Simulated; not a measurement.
# CeNi5, PBE: a self-consistent calculation at fixed positions

Program: an electronic-structure code (development build), plane waves with its own PAW datasets. The cell matches entry 1524202 of the Crystallography Open Database, at 1.028 times its volume per atom.

## Input

Lengths are in Å, energies in eV and positions fractional. Keys for the starting density, mixing and convergence are left out.

```yaml
crystal:
  lattice:
    - [4.92363167, 0.0, 0.0]
    - [-2.46181583, 4.26399218, 0.0]
    - [0.0, 0.0, 4.03053595]
  atoms:
    - { symbol: Ce, position: [0.0, 0.0, 0.0], spin: 1.0 }
    - { symbol: Ni, position: [0.3333, 0.6667, 0.0], spin: -2.0 }
    - { symbol: Ni, position: [0.6666, 0.3333, 0.0], spin: 2.0 }
    - { symbol: Ni, position: [0.5, 0.0, 0.5], spin: -2.0 }
    - { symbol: Ni, position: [0.5, 0.5, 0.5], spin: 2.0 }
    - { symbol: Ni, position: [0.0, 0.5, 0.5], spin: -2.0 }
kpoints:
  mp_grid: { grid: [4, 4, 5], shift: [0.0, 0.0, 0.0] }
magnetization:
  spin_polarized: true
scf:
  occupations: { method: fermi_dirac }
hamiltonian:
  pseudopotentials: { kind: paw }
  xc: pbe
basis:
  ecutwfc: 420
```

## Result

- Free energy: -35776.3682 eV per cell, -5962.7280 eV per atom (its zero depends on the PAW datasets)
- Energy extrapolated to zero smearing: -35776.2357 eV per cell
- Valence electrons: 102
- k-points at the start of the run: 30
- Spin: collinear, with every site's spin moment under 0.01 μB

Electrons near each atom are the smooth valence density's integral over a sphere (radii in Å: Ce 1.40, Ni 1.38). The spheres may overlap, only waves up to 11 Å⁻¹ are summed, and the values aren't ionic charges.

| Atom | Electrons |
|---|---|
| Ce 1 | 9.40 |
| Ni 2 | 17.89 |
| Ni 3 | 17.89 |
| Ni 4 | 17.85 |
| Ni 5 | 17.85 |
| Ni 6 | 17.85 |

Long-wave Fourier components of the smooth valence density, as its integral over the cell times exp(-iG·r), in electrons:

| h k l | d, Å | Re | Im |
|---|---|---|---|
| 0 1 0 | 4.264 | -23.9 | 0.00 |
| 1 0 0 | 4.264 | -23.9 | 0.00 |
| 1 -1 0 | 4.264 | -23.9 | 0.00 |
| 0 0 1 | 4.030 | -8.40 | 0.00 |
| 0 1 1 | 2.929 | 4.37 | 0.00 |
| 0 1 -1 | 2.929 | 4.37 | 0.00 |
| 1 0 1 | 2.929 | 4.36 | 0.00 |
| 1 0 -1 | 2.929 | 4.36 | 0.00 |
| 1 -1 1 | 2.929 | 4.36 | 0.00 |
| 1 -1 -1 | 2.929 | 4.36 | 0.00 |
| 1 1 0 | 2.462 | 15.1 | 0.01 |
| 1 -2 0 | 2.462 | 15.1 | 0.01 |
| 2 -1 0 | 2.462 | 15.1 | 0.02 |
| 0 2 0 | 2.132 | 23.8 | 0.00 |

This state isn't known to be the ground state. An open f shell has many self-consistent states, and a run often ends in a higher one.
